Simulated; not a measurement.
# Ba2Ti2O6, r2SCAN +U: a self-consistent calculation at fixed positions

Program: an electronic-structure code (development build), plane waves with its own PAW datasets. The cell matches entry 9014645 of the Crystallography Open Database, at 0.989 times its volume per atom.

## Input

Lengths are in Å, energies in eV and positions fractional. Keys for the starting density, mixing and convergence are left out.

```yaml
crystal:
  lattice:
    - [-3.9708331, 0.0, 0.0]
    - [0.0, -2.82646002, 2.83467966]
    - [0.0, 5.65292005, 5.66935933]
  atoms:
    - { symbol: Ba, position: [0.0, 0.0, 0.0] }
    - { symbol: Ba, position: [0.0, 0.0, 0.5] }
    - { symbol: Ti, position: [0.5, 0.5124, 0.2562] }
    - { symbol: Ti, position: [0.5, 0.5124, 0.7562] }
    - { symbol: O, position: [0.0, 0.4874, 0.2437] }
    - { symbol: O, position: [0.0, 0.4874, 0.7437] }
    - { symbol: O, position: [0.5, 0.99184, 0.25262] }
    - { symbol: O, position: [0.5, 0.99184, 0.75262] }
    - { symbol: O, position: [0.5, 0.50524, 0.49592] }
    - { symbol: O, position: [0.5, 0.50524, 0.99592] }
kpoints:
  mp_grid: { grid: [5, 5, 3], shift: [0.5, 0.0, 0.5] }
magnetization:
  spin_polarized: false
scf:
  occupations: { method: fermi_dirac }
hamiltonian:
  pseudopotentials: { kind: paw }
  xc: r2scan
  hubbard:
    projectors: all-electron-ortho-atomic
    sites: [{ species: Ti, l: d, u: 2.48, j: 0.88 }]
basis:
  ecutwfc: 500
```

## Result

- Free energy: -20364.8263 eV per cell, -2036.4826 eV per atom (its zero depends on the PAW datasets)
- Energy extrapolated to zero smearing: -20364.8263 eV per cell
- Valence electrons: 80
- k-points at the start of the run: 24
- Spin: not polarised

Electrons near each atom are the smooth valence density's integral over a sphere (radii in Å: Ba 1.40, Ti 1.40, O 0.95). The spheres may overlap, only waves up to 11 Å⁻¹ are summed, and the values aren't ionic charges.

| Atom | Electrons |
|---|---|
| Ba 1 | 7.45 |
| Ba 2 | 7.45 |
| Ti 3 | 11.69 |
| Ti 4 | 11.69 |
| O 5 | 5.76 |
| O 6 | 5.76 |
| O 7 | 5.76 |
| O 8 | 5.76 |
| O 9 | 5.76 |
| O 10 | 5.76 |

Eigenvalues of the Hubbard occupation matrices (for one spin):

- Ti 3 3d: 0.18 0.18 0.18 0.29 0.29
- Ti 4 3d: 0.18 0.18 0.18 0.29 0.29

Long-wave Fourier components of the smooth valence density, as its integral over the cell times exp(-iG·r), in electrons:

| h k l | d, Å | Re | Im |
|---|---|---|---|
| 0 0 2 | 4.003 | -16.9 | 1.42 |
| 0 1 0 | 4.003 | -16.9 | 1.42 |
| 1 0 0 | 3.971 | -17.0 | 0.00 |
| 0 1 2 | 2.835 | 10.6 | -1.11 |
| 0 1 -2 | 2.826 | 10.9 | 0.00 |
| 1 0 2 | 2.819 | 10.8 | -2.52 |
| 1 0 -2 | 2.819 | 10.8 | 2.52 |
| 1 1 0 | 2.819 | 10.8 | -2.52 |
| 1 -1 0 | 2.819 | 10.8 | 2.52 |
| 1 1 2 | 2.307 | 14.3 | 3.22 |
| 1 -1 -2 | 2.307 | 14.3 | -3.22 |
| 1 1 -2 | 2.303 | 14.2 | 0.00 |
| 1 -1 2 | 2.303 | 14.2 | 0.00 |
| 0 0 4 | 2.002 | 29.5 | -0.25 |

This state isn't known to be the ground state.
